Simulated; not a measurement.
# Pb2S2Br, PBE: a self-consistent calculation at fixed positions

Program: an electronic-structure code (development build), plane waves with its own PAW datasets. The cell is a known structure type with other elements put in, then strained and with its atoms displaced. It was generated, and needn't be a real material.

## Input

Lengths are in Å, energies in eV and positions fractional. Keys for the starting density, mixing and convergence are left out.

```yaml
crystal:
  lattice:
    - [-0.074007, 4.33083, 0.038238]
    - [4.369732, -0.074007, 0.175533]
    - [1.856056, 2.064845, -7.040656]
  atoms:
    - { symbol: Pb, position: [0.207222, 0.227266, 0.67375] }
    - { symbol: Pb, position: [0.766073, 0.815159, 0.29884] }
    - { symbol: S, position: [0.745498, 0.280565, 0.4915] }
    - { symbol: S, position: [0.214325, 0.700065, 0.550836] }
    - { symbol: Br, position: [0.526105, 0.504958, 0.96114] }
kpoints:
  mp_grid: { grid: [4, 4, 3], shift: [0.0, 0.5, 0.5] }
magnetization:
  spin_polarized: false
scf:
  occupations: { method: fermi_dirac }
  lower_state_search: "off"
hamiltonian:
  pseudopotentials: { kind: paw }
  xc: pbe
basis:
  ecutwfc: 420
```

## Result

- Free energy: -28397.9893 eV per cell, -5679.5979 eV per atom (its zero depends on the PAW datasets)
- Energy extrapolated to zero smearing: -28397.9294 eV per cell
- Valence electrons: 47
- k-points at the start of the run: 24
- Spin: not polarised

Electrons near each atom are the smooth valence density's integral over a sphere (radii in Å: Pb 1.40, S 1.32, Br 1.40). The spheres may overlap, only waves up to 11 Å⁻¹ are summed, and the values aren't ionic charges.

| Atom | Electrons |
|---|---|
| Pb 1 | 12.46 |
| Pb 2 | 12.00 |
| S 3 | 5.58 |
| S 4 | 5.78 |
| Br 5 | 5.99 |

Long-wave Fourier components of the smooth valence density, as its integral over the cell times exp(-iG·r), in electrons:

| h k l | d, Å | Re | Im |
|---|---|---|---|
| 0 0 1 | 7.129 | -13.5 | 2.07 |
| 0 1 0 | 4.265 | -1.25 | -0.69 |
| 1 0 0 | 4.165 | -0.10 | 1.18 |
| 1 0 1 | 4.119 | 12.2 | 2.34 |
| 0 1 1 | 4.075 | 11.2 | -1.66 |
| 0 0 2 | 3.564 | -2.64 | -2.02 |
| 0 1 -1 | 3.350 | -16.6 | 4.96 |
| 1 0 -1 | 3.232 | -20.3 | 0.89 |
| 1 0 2 | 3.169 | -17.2 | -4.09 |
| 1 -1 0 | 3.126 | 12.5 | 2.57 |
| 0 1 2 | 3.089 | -15.5 | -1.98 |
| 1 1 1 | 3.018 | 8.91 | 0.28 |
| 1 -1 1 | 2.910 | 3.37 | -1.32 |
| 1 1 0 | 2.852 | -5.53 | 1.01 |

This state isn't known to be the ground state.
